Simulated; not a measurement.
# CeCd2, a composed functional: a self-consistent calculation at fixed positions

Program: an electronic-structure code (development build), plane waves with its own PAW datasets. The cell is a known structure type with other elements put in, at an estimated volume. It was generated, and needn't be a real material.

## Input

Lengths are in Å, energies in eV and positions fractional. Keys for the starting density, mixing and convergence are left out.

```yaml
crystal:
  lattice:
    - [2.39598125, 4.1499565, 0.0]
    - [-2.39598125, 4.1499565, 0.0]
    - [0.0, 0.0, 3.45594213]
  atoms:
    - { symbol: Ce, position: [0.0, 0.0, 0.0], spin: 1.0 }
    - { symbol: Cd, position: [0.3333, 0.3334, 0.5] }
    - { symbol: Cd, position: [0.6666, 0.6667, 0.5] }
kpoints:
  mp_grid: { grid: [4, 4, 5], shift: [0, 0, 0] }
magnetization:
  spin_polarized: true
scf:
  occupations: { method: fermi_dirac }
hamiltonian:
  pseudopotentials: { kind: paw }
  xc:
    exchange: pbe
    correlation: pbe
    exx: { coeff: 0.316, omega: 0.224 }
basis:
  ecutwfc: 420
```

## Result

- Free energy: -23099.1356 eV per cell, -7699.7119 eV per atom (its zero depends on the PAW datasets)
- Energy extrapolated to zero smearing: -23099.1150 eV per cell
- Valence electrons: 52
- k-points at the start of the run: 21
- Spin: collinear
- Total spin moment of the cell: about 1.1 μB

Electrons near each atom are the smooth valence density's integral over a sphere (radii in Å: Ce 1.40, Cd 1.40). The spheres may overlap, only waves up to 11 Å⁻¹ are summed, and the values aren't ionic charges. The spin moments are the program's own, from other spheres that don't overlap.

| Atom | Electrons | Spin moment, μB |
|---|---|---|
| Ce 1 | 9.36 | 1.03 |
| Cd 2 | 18.97 | 0.00 |
| Cd 3 | 18.97 | 0.00 |

Long-wave Fourier components of the smooth valence density, as its integral over the cell times exp(-iG·r), in electrons:

| h k l | d, Å | Re | Im |
|---|---|---|---|
| 0 1 0 | 4.150 | -9.08 | 0.01 |
| 1 0 0 | 4.150 | -9.08 | -0.01 |
| 1 1 0 | 4.150 | -9.08 | 0.00 |
| 0 0 1 | 3.456 | -23.8 | 0.00 |
| 0 1 1 | 2.656 | 15.9 | 0.00 |
| 0 1 -1 | 2.656 | 15.9 | 0.00 |
| 1 0 1 | 2.656 | 15.9 | 0.00 |
| 1 0 -1 | 2.656 | 15.9 | 0.00 |
| 1 1 1 | 2.656 | 15.9 | 0.00 |
| 1 1 -1 | 2.656 | 15.9 | 0.00 |
| 1 -1 0 | 2.396 | 25.2 | 0.01 |
| 1 2 0 | 2.396 | 25.2 | -0.01 |
| 2 1 0 | 2.396 | 25.2 | 0.01 |
| 0 2 0 | 2.075 | -7.75 | 0.01 |

This state isn't known to be the ground state. An open f shell has many self-consistent states, and a run often ends in a higher one.
